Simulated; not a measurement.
# In2ZnTe4, PBE: a self-consistent calculation at fixed positions

Program: an electronic-structure code (development build), plane waves with its own PAW datasets. The cell is strained, with displaced atoms. It was generated, and needn't be a real material.

## Input

Lengths are in Å, energies in eV and positions fractional. Keys for the starting density, mixing and convergence are left out.

```yaml
crystal:
  lattice:
    - [0.022288, 6.235197, -0.016339]
    - [6.20066, 0.022288, 0.105791]
    - [3.005718, 3.145076, -6.176532]
  atoms:
    - { symbol: In, position: [0.545986, 0.507115, 0.977163] }
    - { symbol: In, position: [0.747391, 0.264126, 0.507718] }
    - { symbol: Zn, position: [0.993836, 0.00427, 0.038639] }
    - { symbol: Te, position: [0.288719, 0.402548, 0.761307] }
    - { symbol: Te, position: [0.646218, 0.1257, 0.244775] }
    - { symbol: Te, position: [0.908938, 0.846682, 0.731139] }
    - { symbol: Te, position: [0.10091, 0.62491, 0.268561] }
kpoints:
  mp_grid: { grid: [3, 3, 3], shift: [0.5, 0.0, 0.5] }
magnetization:
  spin_polarized: false
scf:
  occupations: { method: fermi_dirac }
  lower_state_search: "off"
hamiltonian:
  pseudopotentials: { kind: paw }
  xc: pbe
basis:
  ecutwfc: 420
```

## Result

- Free energy: -42435.8314 eV per cell, -6062.2616 eV per atom (its zero depends on the PAW datasets)
- Energy extrapolated to zero smearing: -42435.8306 eV per cell
- Valence electrons: 102
- k-points at the start of the run: 14
- Spin: not polarised

Electrons near each atom are the smooth valence density's integral over a sphere (radii in Å: In 1.40, Zn 1.40, Te 1.40). The spheres may overlap, only waves up to 11 Å⁻¹ are summed, and the values aren't ionic charges.

| Atom | Electrons |
|---|---|
| In 1 | 11.49 |
| In 2 | 11.48 |
| Zn 3 | 11.35 |
| Te 4 | 14.08 |
| Te 5 | 14.26 |
| Te 6 | 14.14 |
| Te 7 | 14.20 |

Long-wave Fourier components of the smooth valence density, as its integral over the cell times exp(-iG·r), in electrons:

| h k l | d, Å | Re | Im |
|---|---|---|---|
| 0 0 1 | 6.218 | 8.56 | -0.55 |
| 0 1 0 | 5.624 | -4.47 | -7.18 |
| 1 0 1 | 5.586 | 4.86 | -6.44 |
| 1 0 0 | 5.562 | 10.8 | 11.1 |
| 0 1 1 | 5.473 | -2.58 | 0.09 |
| 1 1 1 | 4.412 | 9.96 | -8.37 |
| 1 -1 0 | 4.380 | 5.89 | 0.35 |
| 1 1 0 | 3.633 | 22.4 | 39.3 |
| 1 -1 1 | 3.629 | 23.5 | 39.1 |
| 1 1 2 | 3.564 | 28.1 | -48.4 |
| 1 -1 -1 | 3.535 | 28.6 | -37.0 |
| 0 1 -1 | 3.501 | 3.34 | 11.9 |
| 1 0 2 | 3.461 | -2.67 | 6.62 |
| 1 0 -1 | 3.444 | -7.44 | -6.81 |

This state isn't known to be the ground state.
